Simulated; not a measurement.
# BaOs2P2F8, r2SCAN: a self-consistent calculation at fixed positions

Program: an electronic-structure code (development build), plane waves with its own PAW datasets. The cell is a known structure type with other elements put in, at an estimated volume. It was generated, and needn't be a real material.

## Input

Lengths are in Å, energies in eV and positions fractional. Keys for the starting density, mixing and convergence are left out.

```yaml
crystal:
  lattice:
    - [5.162982, 0.0, 0.0]
    - [-2.581491, 4.471274, 0.0]
    - [-2.581491, 1.490421, 8.228753]
  atoms:
    - { symbol: Ba, position: [0.0, 0.0, 0.0] }
    - { symbol: Os, position: [0.17021, 0.82979, 0.51063] }
    - { symbol: Os, position: [0.82979, 0.17021, 0.48937] }
    - { symbol: P, position: [0.57459, 0.42541, 0.72387] }
    - { symbol: P, position: [0.42541, 0.57459, 0.27613] }
    - { symbol: F, position: [0.63963, 0.36037, 0.91899] }
    - { symbol: F, position: [0.36037, 0.63963, 0.08101] }
    - { symbol: F, position: [0.56509, 0.15041, 0.65877] }
    - { symbol: F, position: [0.84959, 0.75591, 0.65877] }
    - { symbol: F, position: [0.24409, 0.43491, 0.65877] }
    - { symbol: F, position: [0.43491, 0.84959, 0.34123] }
    - { symbol: F, position: [0.15041, 0.24409, 0.34123] }
    - { symbol: F, position: [0.75591, 0.56509, 0.34123] }
kpoints:
  mp_grid: { grid: [4, 4, 3], shift: [0.0, 0.0, 0.0] }
magnetization:
  spin_polarized: false
scf:
  occupations: { method: fermi_dirac }
  lower_state_search: "off"
hamiltonian:
  pseudopotentials: { kind: paw }
  xc: r2scan
basis:
  ecutwfc: 500
```

## Result

- Free energy: -36733.3368 eV per cell, -2825.6413 eV per atom (its zero depends on the PAW datasets)
- Energy extrapolated to zero smearing: -36733.2101 eV per cell
- Valence electrons: 108
- k-points at the start of the run: 26
- Spin: not polarised

Electrons near each atom are the smooth valence density's integral over a sphere (radii in Å: Ba 1.40, Os 1.40, P 1.39, F 0.96). The spheres may overlap, only waves up to 11 Å⁻¹ are summed, and the values aren't ionic charges.

| Atom | Electrons |
|---|---|
| Ba 1 | 7.34 |
| Os 2 | 14.77 |
| Os 3 | 14.77 |
| P 4 | 8.13 |
| P 5 | 8.13 |
| F 6 | 6.85 |
| F 7 | 6.85 |
| F 8 | 6.85 |
| F 9 | 6.85 |
| F 10 | 6.85 |
| F 11 | 6.85 |
| F 12 | 6.85 |
| F 13 | 6.85 |

Long-wave Fourier components of the smooth valence density, as its integral over the cell times exp(-iG·r), in electrons:

| h k l | d, Å | Re | Im |
|---|---|---|---|
| 0 0 1 | 8.229 | -32.7 | 0.00 |
| 0 1 0 | 4.400 | 0.79 | 0.00 |
| 1 0 0 | 4.400 | 0.79 | 0.00 |
| 1 -1 -1 | 4.400 | 0.80 | 0.00 |
| 1 0 -1 | 4.204 | -2.47 | 0.00 |
| 1 -1 0 | 4.204 | -2.46 | 0.00 |
| 0 1 1 | 4.204 | -2.47 | 0.00 |
| 0 0 2 | 4.114 | 14.7 | 0.00 |
| 0 1 -1 | 3.621 | -17.0 | 0.00 |
| 1 0 1 | 3.621 | -17.0 | 0.00 |
| 1 -1 -2 | 3.621 | -17.0 | 0.00 |
| 1 0 -2 | 3.314 | 21.5 | 0.00 |
| 1 -1 1 | 3.314 | 21.5 | 0.00 |
| 0 1 2 | 3.314 | 21.5 | 0.00 |

This state isn't known to be the ground state.
